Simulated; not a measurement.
# F6TiK2, r2SCAN: a self-consistent calculation at fixed positions

Program: an electronic-structure code (development build), plane waves with its own PAW datasets. The cell is a slab in vacuum. It was generated, and needn't be a real material.

## Input

Lengths are in Å, energies in eV and positions fractional. Keys for the starting density, mixing and convergence are left out.

```yaml
crystal:
  lattice:
    - [4.557058, 0.0, 0.0]
    - [-0.366837, -5.960882, 0.0]
    - [0.0, 0.0, 16.428528]
  atoms:
    - { symbol: F, position: [0.252144, 0.526792, 0.203628] }
    - { symbol: F, position: [0.298188, 0.0032, 0.201971] }
    - { symbol: F, position: [0.250386, 0.754402, 0.056088] }
    - { symbol: F, position: [0.767708, 0.003451, 0.107171] }
    - { symbol: F, position: [0.78355, 0.729463, 0.248946] }
    - { symbol: F, position: [0.762048, 0.535538, 0.10849] }
    - { symbol: Ti, position: [0.0556, 0.761864, 0.153544] }
    - { symbol: K, position: [0.710517, 0.273118, 0.268862] }
    - { symbol: K, position: [0.275411, 0.233188, 0.055343] }
kpoints:
  mp_grid: { grid: [4, 3, 1], shift: [0.5, 0.5, 0.0] }
magnetization:
  spin_polarized: false
scf:
  occupations: { method: methfessel_paxton, width: 0.0843 }
  lower_state_search: "off"
hamiltonian:
  pseudopotentials: { kind: paw }
  xc: r2scan
basis:
  ecutwfc: 500
```

## Result

- Free energy: -10460.0943 eV per cell, -1162.2327 eV per atom (its zero depends on the PAW datasets)
- Energy extrapolated to zero smearing: -10460.0943 eV per cell
- Valence electrons: 72
- k-points at the start of the run: 6
- Spin: not polarised

Electrons near each atom are the smooth valence density's integral over a sphere (radii in Å: F 0.96, Ti 1.40, K 1.40). The spheres may overlap, only waves up to 11 Å⁻¹ are summed, and the values aren't ionic charges.

| Atom | Electrons |
|---|---|
| F 1 | 6.72 |
| F 2 | 6.72 |
| F 3 | 6.73 |
| F 4 | 6.69 |
| F 5 | 6.70 |
| F 6 | 6.70 |
| Ti 7 | 11.59 |
| K 8 | 7.79 |
| K 9 | 7.80 |

Long-wave Fourier components of the smooth valence density, as its integral over the cell times exp(-iG·r), in electrons:

| h k l | d, Å | Re | Im |
|---|---|---|---|
| 0 0 1 | 16.428 | 35.5 | -52.8 |
| 0 0 2 | 8.214 | -15.6 | -39.2 |
| 0 1 0 | 5.961 | 0.04 | 11.2 |
| 0 1 1 | 5.603 | 10.9 | 8.04 |
| 0 1 -1 | 5.603 | -7.49 | 6.35 |
| 0 0 3 | 5.476 | -16.3 | -4.51 |
| 0 1 2 | 4.824 | 14.1 | -5.63 |
| 0 1 -2 | 4.824 | -9.28 | -2.14 |
| 1 0 0 | 4.548 | 6.25 | -2.87 |
| 1 0 1 | 4.383 | 6.05 | -13.1 |
| 1 0 -1 | 4.383 | 2.44 | -3.05 |
| 0 0 4 | 4.107 | 1.03 | -3.32 |
| 0 1 3 | 4.033 | 1.54 | -14.5 |
| 0 1 -3 | 4.033 | -2.76 | -8.75 |

This state isn't known to be the ground state.
